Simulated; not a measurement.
# Ce2P2O8, r2SCAN: a self-consistent calculation at fixed positions

Program: an electronic-structure code (development build), plane waves with its own PAW datasets. The cell is a known structure type with other elements put in, at an estimated volume. It was generated, and needn't be a real material.

## Input

Lengths are in Å, energies in eV and positions fractional. Keys for the starting density, mixing and convergence are left out.

```yaml
crystal:
  lattice:
    - [-3.46995783, 3.46995783, 3.04753669]
    - [3.46995783, -3.46995783, 3.04753669]
    - [3.46995783, 3.46995783, -3.04753669]
  atoms:
    - { symbol: Ce, position: [0.875, 0.125, 0.75] }
    - { symbol: Ce, position: [0.125, 0.875, 0.25] }
    - { symbol: P, position: [0.625, 0.375, 0.25] }
    - { symbol: P, position: [0.375, 0.625, 0.75] }
    - { symbol: O, position: [0.6449, 0.2181, 0.4268] }
    - { symbol: O, position: [0.2181, 0.2913, 0.5732] }
    - { symbol: O, position: [0.2913, 0.2181, 0.0732] }
    - { symbol: O, position: [0.2181, 0.6449, 0.9268] }
    - { symbol: O, position: [0.3551, 0.7819, 0.5732] }
    - { symbol: O, position: [0.7819, 0.3551, 0.0732] }
    - { symbol: O, position: [0.7087, 0.7819, 0.9268] }
    - { symbol: O, position: [0.7819, 0.7087, 0.4268] }
kpoints:
  mp_grid: { grid: [4, 4, 4], shift: [0.0, 0.0, 0.0] }
magnetization:
  spin_polarized: false
scf:
  occupations: { method: fermi_dirac }
  lower_state_search: standard
hamiltonian:
  pseudopotentials: { kind: paw }
  xc: r2scan
basis:
  ecutwfc: 500
```

## Result

- Free energy: -19262.3249 eV per cell, -1605.1937 eV per atom (its zero depends on the PAW datasets)
- Energy extrapolated to zero smearing: -19262.0733 eV per cell
- Valence electrons: 82
- k-points at the start of the run: 13
- Spin: not polarised

Electrons near each atom are the smooth valence density's integral over a sphere (radii in Å: Ce 1.40, P 1.39, O 0.95). The spheres may overlap, only waves up to 11 Å⁻¹ are summed, and the values aren't ionic charges.

| Atom | Electrons |
|---|---|
| Ce 1 | 9.47 |
| Ce 2 | 9.47 |
| P 3 | 9.45 |
| P 4 | 9.45 |
| O 5 | 5.96 |
| O 6 | 5.96 |
| O 7 | 5.96 |
| O 8 | 5.96 |
| O 9 | 5.96 |
| O 10 | 5.96 |
| O 11 | 5.96 |
| O 12 | 5.96 |

Long-wave Fourier components of the smooth valence density, as the integral over the cell of the density times exp(-iG·r), in electrons:

| h k l | d, Å | Re | Im |
|---|---|---|---|
| 0 1 0 | 4.580 | 1.59 | 0.00 |
| 0 1 -1 | 4.580 | -1.59 | 0.00 |
| 1 0 0 | 4.580 | 1.59 | 0.00 |
| 1 0 -1 | 4.580 | 1.59 | 0.00 |
| 1 -1 -1 | 3.470 | 23.1 | 0.00 |
| 1 -1 1 | 3.470 | -23.1 | 0.00 |
| 0 1 1 | 2.766 | -5.54 | 0.00 |
| 1 0 1 | 2.766 | 5.54 | 0.00 |
| 1 0 -2 | 2.766 | 5.54 | 0.00 |
| 1 -2 0 | 2.766 | 5.54 | 0.00 |
| 1 -2 1 | 2.766 | 5.54 | 0.00 |
| 2 -1 0 | 2.766 | 5.54 | 0.00 |
| 2 -1 -1 | 2.766 | -5.54 | 0.00 |
| 0 1 -2 | 2.766 | 5.54 | 0.00 |

This state isn't known to be the ground state. Spin polarisation was switched off, and a magnetic state may lie much lower.
